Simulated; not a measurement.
# Na2Rh2Te4, LDA: a self-consistent calculation at fixed positions

Program: an electronic-structure code (development build), plane waves with its own PAW datasets. The cell is a known structure type with other elements put in, at an estimated volume. It was generated, and needn't be a real material.

## Input

Lengths are in Å, energies in eV and positions fractional. Keys for the starting density, mixing and convergence are left out.

```yaml
crystal:
  lattice:
    - [-3.98834683, 3.98834683, 3.48082638]
    - [3.98834683, -3.98834683, 3.48082638]
    - [3.98834683, 3.98834683, -3.48082638]
  atoms:
    - { symbol: Na, position: [0.25, 0.25, 0.0] }
    - { symbol: Na, position: [0.75, 0.75, 0.0] }
    - { symbol: Rh, position: [0.75, 0.25, 0.5] }
    - { symbol: Rh, position: [0.25, 0.75, 0.5] }
    - { symbol: Te, position: [0.68, 0.18, 0.86] }
    - { symbol: Te, position: [0.18, 0.32, 0.5] }
    - { symbol: Te, position: [0.32, 0.82, 0.14] }
    - { symbol: Te, position: [0.82, 0.68, 0.5] }
kpoints:
  mp_grid: { grid: [4, 4, 3], shift: [0.0, 0.0, 0.5] }
magnetization:
  spin_polarized: false
scf:
  occupations: { method: fermi_dirac }
  lower_state_search: "off"
hamiltonian:
  pseudopotentials: { kind: paw }
  xc: lda
basis:
  ecutwfc: 420
```

## Result

- Free energy: -42800.9417 eV per cell, -5350.1177 eV per atom (its zero depends on the PAW datasets)
- Energy extrapolated to zero smearing: -42800.8523 eV per cell
- Valence electrons: 116
- k-points at the start of the run: 17
- Spin: not polarised

Electrons near each atom are the smooth valence density's integral over a sphere (radii in Å: Na 1.40, Rh 1.40, Te 1.40). The spheres may overlap, only waves up to 11 Å⁻¹ are summed, and the values aren't ionic charges.

| Atom | Electrons |
|---|---|
| Na 1 | 8.20 |
| Na 2 | 8.20 |
| Rh 3 | 16.10 |
| Rh 4 | 16.10 |
| Te 5 | 14.06 |
| Te 6 | 14.06 |
| Te 7 | 14.06 |
| Te 8 | 14.06 |

Long-wave Fourier components of the smooth valence density, as its integral over the cell times exp(-iG·r), in electrons:

| h k l | d, Å | Re | Im |
|---|---|---|---|
| 0 0 1 | 5.640 | -23.3 | 0.00 |
| 1 -1 0 | 5.640 | -23.3 | 0.00 |
| 1 -1 1 | 3.988 | 11.0 | 0.00 |
| 1 -1 -1 | 3.988 | 11.0 | 0.00 |
| 1 1 -1 | 3.481 | 4.29 | 0.00 |
| 2 -1 0 | 3.175 | 27.4 | 0.00 |
| 0 1 1 | 3.175 | 27.4 | 0.00 |
| 0 1 -2 | 3.175 | -27.4 | 0.00 |
| 1 0 1 | 3.175 | -27.4 | 0.00 |
| 1 0 -2 | 3.175 | 27.4 | 0.00 |
| 1 -2 0 | 3.175 | -27.4 | 0.00 |
| 1 -2 1 | 3.175 | 27.4 | 0.00 |
| 2 -1 -1 | 3.175 | -27.4 | 0.00 |
| 0 2 -1 | 2.962 | 1.32 | 0.00 |

This state isn't known to be the ground state.
